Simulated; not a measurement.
# Ir4Lu4Ge4, PBE: a self-consistent calculation at fixed positions

Program: an electronic-structure code (development build), plane waves with its own PAW datasets. The cell is strained, with displaced atoms. It was generated, and needn't be a real material.

## Input

Lengths are in Å, energies in eV and positions fractional. Keys for the starting density, mixing and convergence are left out.

```yaml
crystal:
  lattice:
    - [6.705499, 0.025975, -0.008868]
    - [0.016335, 4.225817, 0.003429]
    - [-0.010013, 0.006157, 7.559062]
  atoms:
    - { symbol: Ir, position: [0.336865, 0.282001, 0.434367] }
    - { symbol: Ir, position: [0.191777, 0.757141, 0.939352] }
    - { symbol: Ir, position: [0.853306, 0.257675, 0.040383] }
    - { symbol: Ir, position: [0.655662, 0.758405, 0.555762] }
    - { symbol: Lu, position: [0.93216, 0.258776, 0.676126] }
    - { symbol: Lu, position: [0.526008, 0.6905, 0.215581] }
    - { symbol: Lu, position: [0.524837, 0.284278, 0.820893] }
    - { symbol: Lu, position: [0.070059, 0.79304, 0.295104] }
    - { symbol: Ge, position: [0.228452, 0.233491, 0.112229] }
    - { symbol: Ge, position: [0.277148, 0.768065, 0.594265] }
    - { symbol: Ge, position: [0.734248, 0.315989, 0.398094] }
    - { symbol: Ge, position: [0.799721, 0.78714, 0.909142] }
kpoints:
  mp_grid: { grid: [3, 4, 3], shift: [0.5, 0.5, 0.0] }
magnetization:
  spin_polarized: false
scf:
  occupations: { method: fermi_dirac }
  lower_state_search: "off"
hamiltonian:
  pseudopotentials: { kind: paw }
  xc: pbe
basis:
  ecutwfc: 420
```

## Result

- Free energy: -123857.8034 eV per cell, -10321.4836 eV per atom (its zero depends on the PAW datasets)
- Energy extrapolated to zero smearing: -123857.7221 eV per cell
- Valence electrons: 224
- k-points at the start of the run: 18
- Spin: not polarised

Electrons near each atom are the smooth valence density's integral over a sphere (radii in Å: Ir 1.40, Lu 1.40, Ge 1.40). The spheres may overlap, only waves up to 11 Å⁻¹ are summed, and the values aren't ionic charges.

| Atom | Electrons |
|---|---|
| Ir 1 | 16.19 |
| Ir 2 | 16.06 |
| Ir 3 | 16.25 |
| Ir 4 | 16.22 |
| Lu 5 | 23.12 |
| Lu 6 | 23.18 |
| Lu 7 | 22.99 |
| Lu 8 | 23.14 |
| Ge 9 | 13.49 |
| Ge 10 | 13.37 |
| Ge 11 | 13.55 |
| Ge 12 | 13.56 |

Long-wave Fourier components of the smooth valence density, as its integral over the cell times exp(-iG·r), in electrons:

| h k l | d, Å | Re | Im |
|---|---|---|---|
| 0 0 1 | 7.559 | -1.65 | -4.19 |
| 1 0 0 | 6.705 | -3.17 | 4.11 |
| 1 0 -1 | 5.023 | 23.5 | -0.63 |
| 1 0 1 | 5.010 | -11.6 | 1.13 |
| 0 1 0 | 4.226 | -8.88 | -0.76 |
| 0 0 2 | 3.780 | -7.51 | 4.94 |
| 0 1 1 | 3.691 | 31.2 | 0.60 |
| 0 1 -1 | 3.686 | -25.7 | -4.80 |
| 1 1 0 | 3.588 | 32.5 | -9.40 |
| 1 -1 0 | 3.563 | 0.17 | -4.57 |
| 2 0 0 | 3.353 | -0.30 | -4.35 |
| 1 0 -2 | 3.296 | 9.19 | 9.45 |
| 1 0 2 | 3.289 | -0.23 | -9.49 |
| 1 1 -1 | 3.241 | 7.32 | 9.75 |

This state isn't known to be the ground state.
